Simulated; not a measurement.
# PC2H4F, PBE: a self-consistent calculation at fixed positions

Program: an electronic-structure code (development build), plane waves with its own PAW datasets. The system is an isolated atom, molecule or cluster in a periodic box.

## Input

Lengths are in Å, energies in eV and positions fractional. Keys for the starting density, mixing and convergence are left out.

```yaml
crystal:
  lattice:
    - [11.181315, 0.0, 0.0]
    - [0.0, 8.953261, 0.0]
    - [0.0, 0.0, 10.082217]
  atoms:
    - { symbol: P, position: [0.404234582, 0.599602069, 0.601938405] }
    - { symbol: C, position: [0.530803735, 0.54247255, 0.574846065] }
    - { symbol: C, position: [0.565067684, 0.49235469, 0.427514595] }
    - { symbol: H, position: [0.320612314, 0.574460347, 0.516899686] }
    - { symbol: H, position: [0.616420587, 0.55053617, 0.644436619] }
    - { symbol: H, position: [0.508776079, 0.400397931, 0.41962467] }
    - { symbol: H, position: [0.552937011, 0.571501745, 0.355563381] }
    - { symbol: F, position: [0.679387686, 0.444269892, 0.425841737] }
kpoints:
  mp_grid: { grid: [1, 1, 1], shift: [0.0, 0.0, 0.0] }
magnetization:
  spin_polarized: false
scf:
  occupations: { method: gaussian, width: 0.0603 }
  lower_state_search: "off"
hamiltonian:
  pseudopotentials: { kind: paw }
  xc: pbe
basis:
  ecutwfc: 420
```

## Result

- Free energy: -2126.1310 eV per cell, -265.7664 eV per atom (its zero depends on the PAW datasets)
- Energy extrapolated to zero smearing: -2126.1310 eV per cell
- Valence electrons: 24
- k-points at the start of the run: 1
- Spin: not polarised

Electrons near each atom are the smooth valence density's integral over a sphere (radii in Å: P 1.39, C 1.06, H 0.66, F 0.96). The spheres may overlap, only waves up to 11 Å⁻¹ are summed, and the values aren't ionic charges.

| Atom | Electrons |
|---|---|
| P 1 | 5.55 |
| C 2 | 4.36 |
| C 3 | 5.01 |
| H 4 | 0.85 |
| H 5 | 0.74 |
| H 6 | 0.96 |
| H 7 | 0.97 |
| F 8 | 6.86 |

Long-wave Fourier components of the smooth valence density, as its integral over the cell times exp(-iG·r), in electrons:

| h k l | d, Å | Re | Im |
|---|---|---|---|
| 1 0 0 | 11.181 | -17.0 | 6.00 |
| 0 0 1 | 10.082 | -19.5 | -0.56 |
| 0 1 0 | 8.953 | -20.7 | 1.65 |
| 1 0 1 | 7.488 | 18.1 | -5.84 |
| 1 0 -1 | 7.488 | 9.18 | -4.79 |
| 1 1 0 | 6.989 | 18.1 | -8.06 |
| 1 -1 0 | 6.989 | 11.1 | -3.96 |
| 0 1 1 | 6.695 | 13.6 | 0.19 |
| 0 1 -1 | 6.695 | 20.2 | -1.94 |
| 1 1 1 | 5.744 | -16.3 | 6.39 |
| 1 1 -1 | 5.744 | -13.2 | 6.74 |
| 1 -1 1 | 5.744 | -14.9 | 4.20 |
| 1 -1 -1 | 5.744 | -2.94 | 3.57 |
| 2 0 0 | 5.591 | 3.75 | -5.97 |

This state isn't known to be the ground state.
